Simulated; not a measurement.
# TbSb, PBE: a self-consistent calculation at fixed positions

Program: an electronic-structure code (development build), plane waves with its own PAW datasets. The cell is a known structure type with other elements put in, then strained and with its atoms displaced. It was generated, and needn't be a real material.

## Input

Lengths are in Å, energies in eV and positions fractional. Keys for the starting density, mixing and convergence are left out.

```yaml
crystal:
  lattice:
    - [0.045873, 3.010278, 3.006662]
    - [3.132073, 0.034929, 3.017606]
    - [3.131712, 3.02086, 0.035291]
  atoms:
    - { symbol: Tb, position: [0.986349, 0.027182, 0.000134] }
    - { symbol: Sb, position: [0.502237, 0.495965, 0.475542] }
kpoints:
  mp_grid: { grid: [5, 5, 5], shift: [0.5, 0.0, 0.5] }
magnetization:
  spin_polarized: false
scf:
  occupations: { method: fermi_dirac }
  lower_state_search: "off"
hamiltonian:
  pseudopotentials: { kind: paw }
  xc: pbe
basis:
  ecutwfc: 420
```

## Result

- Free energy: -16425.0652 eV per cell, -8212.5326 eV per atom (its zero depends on the PAW datasets)
- Energy extrapolated to zero smearing: -16424.6553 eV per cell
- Valence electrons: 34
- k-points at the start of the run: 63
- Spin: not polarised

Electrons near each atom are the smooth valence density's integral over a sphere (radii in Å: Tb 1.40, Sb 1.40). The spheres may overlap, only waves up to 11 Å⁻¹ are summed, and the values aren't ionic charges.

| Atom | Electrons |
|---|---|
| Tb 1 | 16.91 |
| Sb 2 | 13.34 |

Long-wave Fourier components of the smooth valence density, as its integral over the cell times exp(-iG·r), in electrons:

| h k l | d, Å | Re | Im |
|---|---|---|---|
| 1 1 1 | 3.546 | 2.97 | -2.80 |
| 0 1 0 | 3.492 | 2.69 | -2.46 |
| 0 0 1 | 3.491 | 2.99 | -1.56 |
| 1 0 0 | 3.477 | 2.82 | 1.25 |
| 0 1 1 | 3.108 | 20.8 | -0.39 |
| 1 0 1 | 2.998 | 20.4 | 2.22 |
| 1 1 0 | 2.994 | 20.4 | -0.88 |
| 1 1 2 | 2.174 | 14.6 | 1.26 |
| 1 2 1 | 2.173 | 14.6 | -0.97 |
| 1 -1 0 | 2.142 | 14.5 | 1.90 |
| 1 0 -1 | 2.140 | 14.6 | -0.32 |
| 2 1 1 | 2.127 | 14.5 | 0.94 |
| 0 1 -1 | 2.110 | 14.3 | -2.19 |
| 1 2 2 | 1.879 | 1.82 | -3.62 |

This state isn't known to be the ground state.
